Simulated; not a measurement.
# Rb2Br6W, r2SCAN: a self-consistent calculation at fixed positions

Program: an electronic-structure code (development build), plane waves with its own PAW datasets. The cell matches entry 8104193 of the Crystallography Open Database, at 1.014 times its volume per atom.

## Input

Lengths are in Å, energies in eV and positions fractional. Keys for the starting density, mixing and convergence are left out.

```yaml
crystal:
  lattice:
    - [0.0, 5.269107, 5.269107]
    - [5.269107, 0.0, 5.269107]
    - [5.269107, 5.269107, 0.0]
  atoms:
    - { symbol: Rb, position: [0.25, 0.25, 0.25] }
    - { symbol: Rb, position: [0.75, 0.75, 0.75] }
    - { symbol: Br, position: [0.75979, 0.24021, 0.24021] }
    - { symbol: Br, position: [0.24021, 0.75979, 0.24021] }
    - { symbol: Br, position: [0.24021, 0.75979, 0.75979] }
    - { symbol: Br, position: [0.75979, 0.24021, 0.75979] }
    - { symbol: Br, position: [0.24021, 0.24021, 0.75979] }
    - { symbol: Br, position: [0.75979, 0.75979, 0.24021] }
    - { symbol: W, position: [0.0, 0.0, 0.0] }
kpoints:
  mp_grid: { grid: [3, 3, 3], shift: [0.0, 0.0, 0.0] }
magnetization:
  spin_polarized: false
scf:
  occupations: { method: fermi_dirac }
  lower_state_search: "off"
hamiltonian:
  pseudopotentials: { kind: paw }
  xc: r2scan
basis:
  ecutwfc: 500
```

## Result

- Free energy: -33721.2982 eV per cell, -3746.8109 eV per atom (its zero depends on the PAW datasets)
- Energy extrapolated to zero smearing: -33721.1579 eV per cell
- Valence electrons: 74
- k-points at the start of the run: 4
- Spin: not polarised

Electrons near each atom are the smooth valence density's integral over a sphere (radii in Å: Rb 1.40, Br 1.40, W 1.40). The spheres may overlap, only waves up to 11 Å⁻¹ are summed, and the values aren't ionic charges.

| Atom | Electrons |
|---|---|
| Rb 1 | 7.44 |
| Rb 2 | 7.44 |
| Br 3 | 6.15 |
| Br 4 | 6.15 |
| Br 5 | 6.15 |
| Br 6 | 6.15 |
| Br 7 | 6.15 |
| Br 8 | 6.15 |
| W 9 | 12.26 |

Long-wave Fourier components of the smooth valence density, as its integral over the cell times exp(-iG·r), in electrons:

| h k l | d, Å | Re | Im |
|---|---|---|---|
| 0 1 0 | 6.084 | 13.7 | 0.00 |
| 1 0 0 | 6.084 | 13.7 | 0.00 |
| 1 1 1 | 6.084 | 13.7 | 0.00 |
| 0 0 1 | 6.084 | 13.7 | 0.00 |
| 0 1 1 | 5.269 | 8.33 | 0.00 |
| 1 0 1 | 5.269 | 8.33 | 0.00 |
| 1 1 0 | 5.269 | 8.33 | 0.00 |
| 0 1 -1 | 3.726 | 11.4 | 0.00 |
| 1 0 -1 | 3.726 | 11.4 | 0.00 |
| 1 1 2 | 3.726 | 11.4 | 0.00 |
| 1 2 1 | 3.726 | 11.4 | 0.00 |
| 1 -1 0 | 3.726 | 11.4 | 0.00 |
| 2 1 1 | 3.726 | 11.4 | 0.00 |
| 0 2 1 | 3.177 | 7.29 | 0.00 |

This state isn't known to be the ground state.
